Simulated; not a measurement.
# Mg2Ge2Ba, a composed functional: a self-consistent calculation at fixed positions

Program: an electronic-structure code (development build), plane waves with its own PAW datasets. The cell is strained, with displaced atoms. It was generated, and needn't be a real material.

## Input

Lengths are in Å, energies in eV and positions fractional. Keys for the starting density, mixing and convergence are left out.

```yaml
crystal:
  lattice:
    - [-0.0424, 4.770518, 0.067694]
    - [4.961348, -0.0424, 0.137503]
    - [2.292674, 2.281942, -5.380781]
  atoms:
    - { symbol: Mg, position: [0.780599, 0.258133, 0.488541] }
    - { symbol: Mg, position: [0.257925, 0.796815, 0.494306] }
    - { symbol: Ge, position: [0.454561, 0.441993, 0.200425] }
    - { symbol: Ge, position: [0.616445, 0.666442, 0.762149] }
    - { symbol: Ba, position: [0.025451, 0.00873, 0.998476] }
kpoints:
  mp_grid: { grid: [4, 4, 4], shift: [0.0, 0.5, 0.0] }
magnetization:
  spin_polarized: false
scf:
  occupations: { method: fermi_dirac }
  lower_state_search: "off"
hamiltonian:
  pseudopotentials: { kind: paw }
  xc: { exchange: { slater: 0.17, rpbe: 0.83 }, correlation: pbesol }
basis:
  ecutwfc: 420
```

## Result

- Free energy: -18347.1080 eV per cell, -3669.4216 eV per atom (its zero depends on the PAW datasets)
- Energy extrapolated to zero smearing: -18347.0850 eV per cell
- Valence electrons: 58
- k-points at the start of the run: 32
- Spin: not polarised

Electrons near each atom are the smooth valence density's integral over a sphere (radii in Å: Mg 1.40, Ge 1.40, Ba 1.40). The spheres may overlap, only waves up to 11 Å⁻¹ are summed, and the values aren't ionic charges.

| Atom | Electrons |
|---|---|
| Mg 1 | 8.91 |
| Mg 2 | 8.88 |
| Ge 3 | 12.95 |
| Ge 4 | 12.98 |
| Ba 5 | 7.40 |

Long-wave Fourier components of the smooth valence density, as the integral over the cell of the density times exp(-iG·r), in electrons:

| h k l | d, Å | Re | Im |
|---|---|---|---|
| 0 0 1 | 5.475 | -5.80 | -0.34 |
| 0 1 0 | 4.616 | -8.94 | 5.35 |
| 1 0 0 | 4.420 | -13.0 | 3.44 |
| 0 1 1 | 4.418 | -14.3 | 4.05 |
| 1 0 1 | 4.325 | -10.1 | 0.78 |
| 1 -1 0 | 3.468 | 9.91 | 1.19 |
| 1 1 1 | 3.404 | 8.04 | -6.13 |
| 0 1 -1 | 3.024 | 10.7 | -4.21 |
| 1 1 0 | 2.974 | 22.4 | -8.40 |
| 1 -1 1 | 2.955 | 17.0 | 1.13 |
| 1 0 -1 | 2.941 | 7.70 | -2.35 |
| 1 -1 -1 | 2.905 | 24.0 | -0.39 |
| 0 1 2 | 2.860 | 14.0 | -1.20 |
| 1 0 2 | 2.857 | 15.5 | -0.31 |

This state isn't known to be the ground state.
